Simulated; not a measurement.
# Na4Cd2In2, PBE: a self-consistent calculation at fixed positions

Program: an electronic-structure code (development build), plane waves with its own PAW datasets. The cell is a known structure type with other elements put in, then strained and with its atoms displaced. It was generated, and needn't be a real material.

## Input

Lengths are in Å, energies in eV and positions fractional. Keys for the starting density, mixing and convergence are left out.

```yaml
crystal:
  lattice:
    - [4.843256, -0.040813, 0.028763]
    - [-2.456973, 4.40272, -0.032308]
    - [0.058282, -0.041943, 10.380628]
  atoms:
    - { symbol: Na, position: [0.320378, 0.733895, 0.411682] }
    - { symbol: Na, position: [0.705208, 0.386257, 0.920254] }
    - { symbol: Na, position: [0.344724, 0.682673, 0.053942] }
    - { symbol: Na, position: [0.690059, 0.430521, 0.554553] }
    - { symbol: Cd, position: [0.000643, 0.050778, 0.256951] }
    - { symbol: Cd, position: [0.999113, 0.98898, 0.759377] }
    - { symbol: In, position: [0.31458, 0.680145, 0.720395] }
    - { symbol: In, position: [0.681355, 0.382887, 0.288798] }
kpoints:
  mp_grid: { grid: [4, 4, 2], shift: [0.0, 0.5, 0.0] }
magnetization:
  spin_polarized: false
scf:
  occupations: { method: cold, width: 0.0205 }
  lower_state_search: "off"
hamiltonian:
  pseudopotentials: { kind: paw }
  xc: pbe
basis:
  ecutwfc: 420
```

## Result

- Free energy: -33650.4124 eV per cell, -4206.3015 eV per atom (its zero depends on the PAW datasets)
- Energy extrapolated to zero smearing: -33650.4122 eV per cell
- Valence electrons: 102
- k-points at the start of the run: 16
- Spin: not polarised

Electrons near each atom are the smooth valence density's integral over a sphere (radii in Å: Na 1.40, Cd 1.40, In 1.40). The spheres may overlap, only waves up to 11 Å⁻¹ are summed, and the values aren't ionic charges.

| Atom | Electrons |
|---|---|
| Na 1 | 8.34 |
| Na 2 | 8.26 |
| Na 3 | 8.22 |
| Na 4 | 8.34 |
| Cd 5 | 18.75 |
| Cd 6 | 18.75 |
| In 7 | 11.49 |
| In 8 | 11.52 |

Long-wave Fourier components of the smooth valence density, as its integral over the cell times exp(-iG·r), in electrons:

| h k l | d, Å | Re | Im |
|---|---|---|---|
| 0 0 1 | 10.380 | -4.74 | -0.23 |
| 0 0 2 | 5.190 | -33.7 | 8.42 |
| 0 1 0 | 4.382 | 3.99 | 4.54 |
| 1 -1 0 | 4.268 | 8.28 | -2.03 |
| 1 0 0 | 4.209 | 12.2 | 1.10 |
| 0 1 -1 | 4.048 | 13.0 | -1.02 |
| 0 1 1 | 4.025 | -9.13 | -0.91 |
| 1 -1 1 | 3.967 | 1.66 | 4.62 |
| 1 -1 -1 | 3.928 | 1.33 | 3.94 |
| 1 0 1 | 3.909 | 6.57 | 0.49 |
| 1 0 -1 | 3.893 | -3.74 | -2.06 |
| 0 0 3 | 3.460 | 10.6 | -0.71 |
| 0 1 -2 | 3.361 | -34.8 | 2.69 |
| 0 1 2 | 3.335 | -24.0 | 6.70 |

This state isn't known to be the ground state.
